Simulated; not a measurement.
# B4Na, r2SCAN: a self-consistent calculation at fixed positions

Program: an electronic-structure code (development build), plane waves with its own PAW datasets. The cell is a known structure type with other elements put in, at an estimated volume. It was generated, and needn't be a real material.

## Input

Lengths are in Å, energies in eV and positions fractional. Keys for the starting density, mixing and convergence are left out.

```yaml
crystal:
  lattice:
    - [0.0, 3.399526, 0.0]
    - [3.399526, 0.0, 0.0]
    - [1.699763, 1.699763, -4.50399]
  atoms:
    - { symbol: B, position: [0.381, 0.381, 0.238] }
    - { symbol: B, position: [0.619, 0.619, 0.762] }
    - { symbol: Na, position: [0.0, 0.0, 0.0] }
    - { symbol: B, position: [0.75, 0.25, 0.5] }
    - { symbol: B, position: [0.25, 0.75, 0.5] }
kpoints:
  mp_grid: { grid: [6, 6, 4], shift: [0.5, 0.5, 0.0] }
magnetization:
  spin_polarized: false
scf:
  occupations: { method: methfessel_paxton, width: 0.0413 }
  lower_state_search: "off"
hamiltonian:
  pseudopotentials: { kind: paw }
  xc: r2scan
basis:
  ecutwfc: 500
```

## Result

- Free energy: -2111.4631 eV per cell, -422.2926 eV per atom (its zero depends on the PAW datasets)
- Energy extrapolated to zero smearing: -2111.4632 eV per cell
- Valence electrons: 21
- k-points at the start of the run: 45
- Spin: not polarised

Electrons near each atom are the smooth valence density's integral over a sphere (radii in Å: B 1.15, Na 1.40). The spheres may overlap, only waves up to 11 Å⁻¹ are summed, and the values aren't ionic charges.

| Atom | Electrons |
|---|---|
| B 1 | 2.63 |
| B 2 | 2.63 |
| Na 3 | 8.55 |
| B 4 | 2.52 |
| B 5 | 2.52 |

Long-wave Fourier components of the smooth valence density, as its integral over the cell times exp(-iG·r), in electrons:

| h k l | d, Å | Re | Im |
|---|---|---|---|
| 0 0 1 | 4.504 | 3.92 | 0.00 |
| 0 1 0 | 3.181 | 4.65 | 0.00 |
| 1 0 0 | 3.181 | 4.65 | 0.00 |
| 0 1 1 | 3.181 | 4.65 | 0.00 |
| 1 0 1 | 3.181 | 4.65 | 0.00 |
| 1 1 1 | 2.404 | 6.01 | 0.00 |
| 1 -1 0 | 2.404 | 6.01 | 0.00 |
| 0 0 2 | 2.252 | 5.66 | 0.00 |
| 0 1 2 | 2.251 | 6.62 | 0.00 |
| 0 1 -1 | 2.251 | 6.62 | 0.00 |
| 1 0 2 | 2.251 | 6.62 | 0.00 |
| 1 0 -1 | 2.251 | 6.62 | 0.00 |
| 1 1 0 | 2.121 | 6.70 | 0.00 |
| 1 1 2 | 2.121 | 6.70 | 0.00 |

This state isn't known to be the ground state.
